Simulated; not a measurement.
# O4Cl4Ti4, PBE +U: a self-consistent calculation at fixed positions

Program: an electronic-structure code (development build), plane waves with its own PAW datasets. The cell matches entry 1534961 of the Crystallography Open Database, at 0.971 times its volume per atom.

## Input

Lengths are in Å, energies in eV and positions fractional. Keys for the starting density, mixing and convergence are left out.

```yaml
crystal:
  lattice:
    - [3.749272, 3.32839493, 0.0]
    - [0.0, 3.32839493, 7.96695542]
    - [3.749272, 0.0, 7.96695542]
  atoms:
    - { symbol: O, position: [0.2777, 0.4723, 0.4723] }
    - { symbol: O, position: [0.7777, 0.9723, 0.9723] }
    - { symbol: O, position: [0.2223, 0.0277, 0.0277] }
    - { symbol: O, position: [0.7223, 0.5277, 0.5277] }
    - { symbol: Cl, position: [0.41598, 0.83402, 0.83402] }
    - { symbol: Cl, position: [0.91598, 0.33402, 0.33402] }
    - { symbol: Cl, position: [0.08402, 0.66598, 0.66598] }
    - { symbol: Cl, position: [0.58402, 0.16598, 0.16598] }
    - { symbol: Ti, position: [0.05966, 0.69034, 0.19034], spin: 1.0 }
    - { symbol: Ti, position: [0.55966, 0.19034, 0.69034], spin: 1.0 }
    - { symbol: Ti, position: [0.44034, 0.80966, 0.30966], spin: 1.0 }
    - { symbol: Ti, position: [0.94034, 0.30966, 0.80966], spin: 1.0 }
kpoints:
  mp_grid: { grid: [4, 4, 4], shift: [0.5, 0.0, 0.5] }
magnetization:
  spin_polarized: true
scf:
  occupations: { method: methfessel_paxton, width: 0.0108 }
hamiltonian:
  pseudopotentials: { kind: paw }
  xc: pbe
  hubbard:
    projectors: all-electron-ortho-atomic
    sites: [{ species: Ti, l: d, u_eff: 1.12 }]
basis:
  ecutwfc: 420
```

## Result

- Free energy: -16600.6931 eV per cell, -1383.3911 eV per atom (its zero depends on the PAW datasets)
- Energy extrapolated to zero smearing: -16600.6931 eV per cell
- Valence electrons: 100
- k-points at the start of the run: 32 (the crystal's symmetry wasn't imposed)
- Spin: collinear
- Total spin moment of the cell: about 0.0 μB

Electrons near each atom are the smooth valence density's integral over a sphere (radii in Å: O 0.95, Cl 1.28, Ti 1.40). The spheres may overlap, only waves up to 11 Å⁻¹ are summed, and the values aren't ionic charges. The spin moments are the program's own, from other spheres that don't overlap.

| Atom | Electrons | Spin moment, μB |
|---|---|---|
| O 1 | 5.80 | 0.00 |
| O 2 | 5.80 | 0.00 |
| O 3 | 5.80 | 0.00 |
| O 4 | 5.80 | 0.00 |
| Cl 5 | 6.30 | 0.00 |
| Cl 6 | 6.30 | 0.00 |
| Cl 7 | 6.30 | 0.00 |
| Cl 8 | 6.30 | 0.00 |
| Ti 9 | 11.43 | 0.62 |
| Ti 10 | 11.43 | -0.62 |
| Ti 11 | 11.43 | 0.62 |
| Ti 12 | 11.43 | -0.62 |

Long-wave Fourier components of the smooth valence density, as its integral over the cell times exp(-iG·r), in electrons:

| h k l | d, Å | Re | Im |
|---|---|---|---|
| 0 1 1 | 7.967 | 41.0 | 0.00 |
| 0 2 2 | 3.983 | 8.38 | 0.00 |
| 1 -1 0 | 3.392 | -29.3 | 0.00 |
| 1 1 2 | 3.392 | 29.3 | 0.00 |
| 1 0 -1 | 3.071 | 13.4 | 0.00 |
| 1 2 1 | 3.071 | -13.4 | 0.00 |
| 1 -2 -1 | 2.730 | -5.81 | 0.00 |
| 1 2 3 | 2.730 | 5.81 | 0.00 |
| 0 3 3 | 2.656 | 3.58 | 0.00 |
| 1 3 2 | 2.554 | -44.5 | 0.00 |
| 1 -1 -2 | 2.554 | 44.5 | 0.00 |
| 0 1 -1 | 2.489 | 0.99 | 0.00 |
| 2 1 1 | 2.489 | -0.99 | 0.00 |
| 0 0 2 | 2.376 | -7.67 | 0.00 |

This state isn't known to be the ground state.
